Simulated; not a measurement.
# SO, LDA: a self-consistent calculation at fixed positions

Program: an electronic-structure code (development build), plane waves with its own PAW datasets. The system is an isolated atom, molecule or cluster in a periodic box.

## Input

Lengths are in Å, energies in eV and positions fractional. Keys for the starting density, mixing and convergence are left out.

```yaml
crystal:
  lattice:
    - [9.938639, 0.0, 0.0]
    - [0.0, 9.746231, 0.0]
    - [0.0, 0.0, 10.364493]
  atoms:
    - { symbol: S, position: [0.465125247, 0.465423506, 0.571611906], spin: 1.0 }
    - { symbol: O, position: [0.534874753, 0.534576494, 0.428388094], spin: 1.0 }
kpoints:
  mp_grid: { grid: [1, 1, 1], shift: [0.0, 0.0, 0.0] }
magnetization:
  spin_polarized: true
scf:
  occupations: { method: fermi_dirac, width: 0.012 }
hamiltonian:
  pseudopotentials: { kind: paw }
  xc: lda
basis:
  ecutwfc: 420
```

## Result

- Free energy: -1420.2094 eV per cell, -710.1047 eV per atom (its zero depends on the PAW datasets)
- Energy extrapolated to zero smearing: -1420.2094 eV per cell
- Valence electrons: 12
- k-points at the start of the run: 1
- Spin: collinear
- Total spin moment of the cell: about 2.0 μB

Electrons near each atom are the smooth valence density's integral over a sphere (radii in Å: S 1.32, O 0.95). The spheres may overlap, only waves up to 11 Å⁻¹ are summed, and the values aren't ionic charges. The spin moments are the program's own, from other spheres that don't overlap.

| Atom | Electrons | Spin moment, μB |
|---|---|---|
| S 1 | 5.08 | 0.39 |
| O 2 | 5.33 | 0.69 |

Long-wave Fourier components of the smooth valence density, as its integral over the cell times exp(-iG·r), in electrons:

| h k l | d, Å | Re | Im |
|---|---|---|---|
| 0 0 1 | 10.364 | -10.3 | -0.28 |
| 1 0 0 | 9.939 | -11.1 | 0.15 |
| 0 1 0 | 9.746 | -11.0 | 0.15 |
| 1 0 1 | 7.173 | 10.5 | 0.20 |
| 1 0 -1 | 7.173 | 8.46 | -0.51 |
| 0 1 1 | 7.100 | 10.4 | 0.20 |
| 0 1 -1 | 7.100 | 8.46 | -0.51 |
| 1 1 0 | 6.959 | 9.68 | -0.37 |
| 1 -1 0 | 6.959 | 10.7 | 0.00 |
| 1 1 1 | 5.777 | -10.1 | -0.01 |
| 1 1 -1 | 5.777 | -6.45 | 0.77 |
| 1 -1 1 | 5.777 | -9.14 | -0.45 |
| 1 -1 -1 | 5.777 | -9.12 | 0.45 |
| 0 0 2 | 5.182 | 6.10 | 0.87 |

This state isn't known to be the ground state.
